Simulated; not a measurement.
# SDy, a composed functional: a self-consistent calculation at fixed positions

Program: an electronic-structure code (development build), plane waves with its own PAW datasets. The cell is a known structure type with other elements put in, then strained and with its atoms displaced. It was generated, and needn't be a real material.

## Input

Lengths are in Å, energies in eV and positions fractional. Keys for the starting density, mixing and convergence are left out.

```yaml
crystal:
  lattice:
    - [3.774878, -0.053883, -0.072773]
    - [-0.053883, 3.743626, -0.052692]
    - [-0.072773, -0.052692, 3.658474]
  atoms:
    - { symbol: S, position: [0.025793, 0.088315, 0.957376] }
    - { symbol: Dy, position: [0.386433, 0.446786, 0.47225] }
kpoints:
  mp_grid: { grid: [5, 5, 5], shift: [0.0, 0.0, 0.0] }
magnetization:
  spin_polarized: false
scf:
  occupations: { method: tetrahedron }
  lower_state_search: "off"
hamiltonian:
  pseudopotentials: { kind: paw }
  xc: { exchange: b88, correlation: lda }
basis:
  ecutwfc: 420
```

## Result

- Free energy: -11634.6124 eV per cell, -5817.3062 eV per atom (its zero depends on the PAW datasets)
- Valence electrons: 26
- k-points at the start of the run: 63
- Spin: not polarised

Electrons near each atom are the smooth valence density's integral over a sphere (radii in Å: S 1.32, Dy 1.40). The spheres may overlap, only waves up to 11 Å⁻¹ are summed, and the values aren't ionic charges.

| Atom | Electrons |
|---|---|
| S 1 | 5.44 |
| Dy 2 | 17.98 |

Long-wave Fourier components of the smooth valence density, as its integral over the cell times exp(-iG·r), in electrons:

| h k l | d, Å | Re | Im |
|---|---|---|---|
| 1 0 0 | 3.772 | -7.33 | -10.3 |
| 0 1 0 | 3.741 | -10.6 | -6.82 |
| 0 0 1 | 3.655 | -10.6 | -1.52 |
| 1 -1 0 | 2.696 | 13.1 | 5.25 |
| 1 0 -1 | 2.679 | 12.1 | 5.13 |
| 0 1 -1 | 2.654 | 13.0 | 0.30 |
| 1 1 0 | 2.618 | 7.31 | 8.64 |
| 0 1 1 | 2.577 | 11.8 | 4.96 |
| 1 0 1 | 2.574 | 9.15 | 9.02 |
| 1 1 -1 | 2.178 | -5.76 | -8.38 |
| 1 -1 -1 | 2.177 | -8.43 | -1.84 |
| 1 -1 1 | 2.162 | -7.36 | -4.42 |
| 1 1 1 | 2.081 | -2.45 | -9.13 |
| 2 0 0 | 1.886 | 1.71 | 7.84 |

This state isn't known to be the ground state.
